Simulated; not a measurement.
# BF4, r2SCAN: a self-consistent calculation at fixed positions

Program: an electronic-structure code (development build), plane waves with its own PAW datasets. The cell is a known structure type with other elements put in, at an estimated volume. It was generated, and needn't be a real material.

## Input

Lengths are in Å, energies in eV and positions fractional. Keys for the starting density, mixing and convergence are left out.

```yaml
crystal:
  lattice:
    - [-2.525945, 2.525945, 2.525945]
    - [2.525945, -2.525945, 2.525945]
    - [2.525945, 2.525945, -2.525945]
  atoms:
    - { symbol: B, position: [0.0, 0.0, 0.0] }
    - { symbol: F, position: [0.344, 0.344, 0.344] }
    - { symbol: F, position: [0.656, 0.0, 0.0] }
    - { symbol: F, position: [0.0, 0.0, 0.656] }
    - { symbol: F, position: [0.0, 0.656, 0.0] }
kpoints:
  mp_grid: { grid: [5, 5, 5], shift: [0.0, 0.0, 0.0] }
magnetization:
  spin_polarized: false
scf:
  occupations: { method: fermi_dirac }
  lower_state_search: "off"
hamiltonian:
  pseudopotentials: { kind: paw }
  xc: r2scan
basis:
  ecutwfc: 500
```

## Result

- Free energy: -3394.2799 eV per cell, -678.8560 eV per atom (its zero depends on the PAW datasets)
- Energy extrapolated to zero smearing: -3394.1776 eV per cell
- Valence electrons: 31
- k-points at the start of the run: 10
- Spin: not polarised

Electrons near each atom are the smooth valence density's integral over a sphere (radii in Å: B 1.15, F 0.96). The spheres may overlap, only waves up to 11 Å⁻¹ are summed, and the values aren't ionic charges.

| Atom | Electrons |
|---|---|
| B 1 | 4.35 |
| F 2 | 6.66 |
| F 3 | 6.66 |
| F 4 | 6.66 |
| F 5 | 6.66 |

Long-wave Fourier components of the smooth valence density, as its integral over the cell times exp(-iG·r), in electrons:

| h k l | d, Å | Re | Im |
|---|---|---|---|
| 0 0 1 | 3.572 | 6.46 | 0.00 |
| 0 1 0 | 3.572 | 6.46 | 0.00 |
| 0 1 -1 | 3.572 | 6.46 | 0.00 |
| 1 0 0 | 3.572 | 6.46 | 0.00 |
| 1 0 -1 | 3.572 | 6.46 | 0.00 |
| 1 -1 0 | 3.572 | 6.46 | 0.00 |
| 1 1 -1 | 2.526 | -10.0 | 0.00 |
| 1 -1 1 | 2.526 | -10.0 | 0.00 |
| 1 -1 -1 | 2.526 | -10.0 | 0.00 |
| 0 1 1 | 2.062 | -1.57 | 10.6 |
| 0 1 -2 | 2.062 | -1.57 | 10.6 |
| 0 2 -1 | 2.062 | -1.57 | -10.6 |
| 1 0 1 | 2.062 | -1.57 | 10.6 |
| 1 0 -2 | 2.062 | -1.57 | 10.6 |

This state isn't known to be the ground state.
